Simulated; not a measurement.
# F, PBE: a self-consistent calculation at fixed positions

Program: an electronic-structure code (development build), plane waves with its own PAW datasets. The system is an isolated atom, molecule or cluster in a periodic box.

## Input

Lengths are in Å, energies in eV and positions fractional. Keys for the starting density, mixing and convergence are left out.

```yaml
crystal:
  lattice:
    - [8.522376, 0.0, 0.0]
    - [0.0, 6.522333, 0.0]
    - [0.0, 0.0, 8.739512]
  atoms:
    - { symbol: F, position: [0.854799, 0.284517, 0.556945] }
kpoints:
  mp_grid: { grid: [1, 1, 1], shift: [0.0, 0.0, 0.0] }
magnetization:
  spin_polarized: false
scf:
  occupations: { method: fermi_dirac }
  lower_state_search: "off"
hamiltonian:
  pseudopotentials: { kind: paw }
  xc: pbe
basis:
  ecutwfc: 420
```

## Result

- Free energy: -804.0290 eV per cell, -804.0290 eV per atom (its zero depends on the PAW datasets)
- Energy extrapolated to zero smearing: -803.8938 eV per cell
- Valence electrons: 7
- k-points at the start of the run: 1
- Spin: not polarised

Electrons near each atom are the smooth valence density's integral over a sphere (radii in Å: F 0.96). The spheres may overlap, only waves up to 11 Å⁻¹ are summed, and the values aren't ionic charges.

| Atom | Electrons |
|---|---|
| F 1 | 6.24 |

Long-wave Fourier components of the smooth valence density, as its integral over the cell times exp(-iG·r), in electrons:

| h k l | d, Å | Re | Im |
|---|---|---|---|
| 0 0 1 | 8.739 | -6.32 | 2.36 |
| 1 0 0 | 8.522 | 4.12 | 5.33 |
| 0 1 0 | 6.522 | -1.41 | -6.40 |
| 1 0 1 | 6.102 | -5.53 | -3.42 |
| 1 0 -1 | 6.102 | -1.92 | -6.21 |
| 0 1 1 | 5.227 | 3.44 | 5.32 |
| 0 1 -1 | 5.227 | -0.89 | 6.27 |
| 1 1 0 | 5.179 | 4.05 | -4.85 |
| 1 -1 0 | 5.179 | -5.72 | 2.70 |
| 1 1 1 | 4.456 | -2.02 | 5.76 |
| 1 1 -1 | 4.456 | -5.31 | 3.02 |
| 1 -1 1 | 4.456 | 4.26 | -4.38 |
| 1 -1 -1 | 4.456 | 6.09 | -0.51 |
| 0 0 2 | 4.370 | 4.59 | -3.99 |

This state isn't known to be the ground state.
